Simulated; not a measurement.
# Pb2Ru2, HSE06: a self-consistent calculation at fixed positions

Program: an electronic-structure code (development build), plane waves with its own PAW datasets. The cell is a known structure type with other elements put in, at an estimated volume. It was generated, and needn't be a real material.

## Input

Lengths are in Å, energies in eV and positions fractional. Keys for the starting density, mixing and convergence are left out.

```yaml
crystal:
  lattice:
    - [4.205315, 0.0, 0.0]
    - [-2.102658, 3.641912, 0.0]
    - [0.0, 0.0, 5.399783]
  atoms:
    - { symbol: Pb, position: [0.0, 0.0, 0.0] }
    - { symbol: Pb, position: [0.0, 0.0, 0.5] }
    - { symbol: Ru, position: [0.3333, 0.6667, 0.25], spin: 2.0 }
    - { symbol: Ru, position: [0.6666, 0.3333, 0.75], spin: 2.0 }
kpoints:
  mp_grid: { grid: [3, 3, 2], shift: [0, 0, 0] }
magnetization:
  spin_polarized: true
scf:
  occupations: { method: fermi_dirac }
hamiltonian:
  pseudopotentials: { kind: paw }
  xc: hse06
basis:
  ecutwfc: 420
```

## Result

The hybrid ran on the mesh above. Its free energy and density were then corrected to a 5×5×4 mesh, by adding the change that a PBE run showed between the two meshes.

- Free energy: -35576.7235 eV per cell, -8894.1809 eV per atom (its zero depends on the PAW datasets)
- Valence electrons: 60
- k-points at the start of the run: 8
- Spin: collinear, with every site's spin moment under 0.01 μB

Electrons near each atom are the smooth valence density's integral over a sphere (radii in Å: Pb 1.40, Ru 1.40). The spheres may overlap, only waves up to 11 Å⁻¹ are summed, and the values aren't ionic charges.

| Atom | Electrons |
|---|---|
| Pb 1 | 12.35 |
| Pb 2 | 12.35 |
| Ru 3 | 15.08 |
| Ru 4 | 15.08 |

Long-wave Fourier components of the smooth valence density, as its integral over the cell times exp(-iG·r), in electrons:

| h k l | d, Å | Re | Im |
|---|---|---|---|
| 0 1 0 | 3.642 | 6.49 | 0.00 |
| 1 0 0 | 3.642 | 6.48 | 0.00 |
| 1 -1 0 | 3.642 | 6.48 | 0.00 |
| 0 1 1 | 3.019 | 16.9 | 0.00 |
| 0 1 -1 | 3.019 | -16.9 | 0.00 |
| 1 0 1 | 3.019 | -16.9 | -0.01 |
| 1 0 -1 | 3.019 | 16.9 | 0.01 |
| 1 -1 1 | 3.019 | 16.9 | 0.01 |
| 1 -1 -1 | 3.019 | -16.9 | -0.01 |
| 0 0 2 | 2.700 | -4.18 | 0.00 |
| 0 1 2 | 2.169 | 16.4 | 0.00 |
| 0 1 -2 | 2.169 | 16.4 | 0.00 |
| 1 0 2 | 2.169 | 16.4 | 0.00 |
| 1 0 -2 | 2.169 | 16.4 | 0.00 |

This state isn't known to be the ground state.
